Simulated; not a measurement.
# Mo2Te2Sb2, a composed functional: a self-consistent calculation at fixed positions

Program: an electronic-structure code (development build), plane waves with its own PAW datasets. The cell is a known structure type with other elements put in, at an estimated volume. It was generated, and needn't be a real material.

## Input

Lengths are in Å, energies in eV and positions fractional. Keys for the starting density, mixing and convergence are left out.

```yaml
crystal:
  lattice:
    - [5.76427, 0.0, 0.0]
    - [0.0, 5.554068, 0.0]
    - [0.0, 0.0, 9.722038]
  atoms:
    - { symbol: Mo, position: [0.0, 0.0, 0.5498] }
    - { symbol: Mo, position: [0.5, 0.5, 0.4502] }
    - { symbol: Te, position: [0.0, 0.0, 0.0127] }
    - { symbol: Te, position: [0.5, 0.5, 0.9873] }
    - { symbol: Sb, position: [0.0, 0.5, 0.2725] }
    - { symbol: Sb, position: [0.5, 0.0, 0.7275] }
kpoints:
  mp_grid: { grid: [3, 3, 2], shift: [0.0, 0.5, 0.0] }
magnetization:
  spin_polarized: false
scf:
  occupations: { method: methfessel_paxton, width: 0.012 }
  lower_state_search: "off"
hamiltonian:
  pseudopotentials: { kind: paw }
  xc: { exchange: { rpw86: 0.89, rpbe: 0.11 }, correlation: pbe }
basis:
  ecutwfc: 420
```

## Result

- Free energy: -37086.9071 eV per cell, -6181.1512 eV per atom (its zero depends on the PAW datasets)
- Energy extrapolated to zero smearing: -37086.9071 eV per cell
- Valence electrons: 90
- k-points at the start of the run: 8
- Spin: not polarised

Electrons near each atom are the smooth valence density's integral over a sphere (radii in Å: Mo 1.40, Te 1.40, Sb 1.40). The spheres may overlap, only waves up to 11 Å⁻¹ are summed, and the values aren't ionic charges.

| Atom | Electrons |
|---|---|
| Mo 1 | 11.94 |
| Mo 2 | 11.94 |
| Te 3 | 13.79 |
| Te 4 | 13.79 |
| Sb 5 | 12.76 |
| Sb 6 | 12.76 |

Long-wave Fourier components of the smooth valence density, as its integral over the cell times exp(-iG·r), in electrons:

| h k l | d, Å | Re | Im |
|---|---|---|---|
| 0 0 1 | 9.722 | 1.22 | 0.00 |
| 1 0 1 | 4.958 | 0.00 | -19.0 |
| 1 0 -1 | 4.958 | 0.00 | 19.0 |
| 0 0 2 | 4.861 | 19.8 | 0.00 |
| 0 1 1 | 4.823 | 0.00 | 27.9 |
| 0 1 -1 | 4.823 | 0.00 | -27.9 |
| 1 1 0 | 4.000 | 20.7 | 0.00 |
| 1 -1 0 | 4.000 | 20.7 | 0.00 |
| 1 0 2 | 3.716 | 0.00 | -8.30 |
| 1 0 -2 | 3.716 | 0.00 | 8.30 |
| 1 1 1 | 3.699 | 7.39 | 0.00 |
| 1 1 -1 | 3.699 | 7.39 | 0.00 |
| 1 -1 1 | 3.699 | 7.39 | 0.00 |
| 1 -1 -1 | 3.699 | 7.39 | 0.00 |

This state isn't known to be the ground state.
